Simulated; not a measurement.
# Ga3Ta, PBE: a self-consistent calculation at fixed positions

Program: an electronic-structure code (development build), plane waves with its own PAW datasets. The cell is strained, with displaced atoms. It was generated, and needn't be a real material.

## Input

Lengths are in Å, energies in eV and positions fractional. Keys for the starting density, mixing and convergence are left out.

```yaml
crystal:
  lattice:
    - [0.003557, 3.880609, -0.065166]
    - [3.753417, 0.003557, 0.001144]
    - [1.877138, 2.018942, -4.613778]
  atoms:
    - { symbol: Ga, position: [0.485509, 0.496623, 0.001094] }
    - { symbol: Ta, position: [0.035381, 0.995324, 0.995012] }
    - { symbol: Ga, position: [0.764513, 0.283085, 0.474692] }
    - { symbol: Ga, position: [0.262246, 0.788075, 0.508256] }
kpoints:
  mp_grid: { grid: [5, 5, 4], shift: [0.5, 0.5, 0.0] }
magnetization:
  spin_polarized: false
scf:
  occupations: { method: fermi_dirac }
  lower_state_search: "off"
hamiltonian:
  pseudopotentials: { kind: paw }
  xc: pbe
basis:
  ecutwfc: 420
```

## Result

- Free energy: -21281.6763 eV per cell, -5320.4191 eV per atom (its zero depends on the PAW datasets)
- Energy extrapolated to zero smearing: -21281.6612 eV per cell
- Valence electrons: 52
- k-points at the start of the run: 51
- Spin: not polarised

Electrons near each atom are the smooth valence density's integral over a sphere (radii in Å: Ga 1.40, Ta 1.40). The spheres may overlap, only waves up to 11 Å⁻¹ are summed, and the values aren't ionic charges.

| Atom | Electrons |
|---|---|
| Ga 1 | 12.32 |
| Ta 2 | 11.18 |
| Ga 3 | 12.19 |
| Ga 4 | 12.15 |

Long-wave Fourier components of the smooth valence density, as its integral over the cell times exp(-iG·r), in electrons:

| h k l | d, Å | Re | Im |
|---|---|---|---|
| 0 0 1 | 4.580 | -1.26 | -0.94 |
| 1 0 1 | 3.616 | -0.13 | -2.45 |
| 1 0 0 | 3.530 | -2.08 | -2.65 |
| 0 1 0 | 3.474 | -1.80 | -0.03 |
| 0 1 1 | 3.472 | -4.45 | 0.74 |
| 1 1 1 | 2.700 | -2.31 | 4.25 |
| 1 -1 0 | 2.695 | -2.88 | -3.23 |
| 1 0 2 | 2.439 | -6.45 | -1.49 |
| 0 1 -1 | 2.369 | -1.90 | -0.62 |
| 0 1 2 | 2.368 | 0.24 | -0.06 |
| 1 0 -1 | 2.361 | -5.12 | -1.70 |
| 1 1 2 | 2.349 | 27.2 | -2.87 |
| 1 -1 1 | 2.347 | 27.5 | 2.47 |
| 1 1 0 | 2.303 | 26.6 | -4.64 |

This state isn't known to be the ground state.
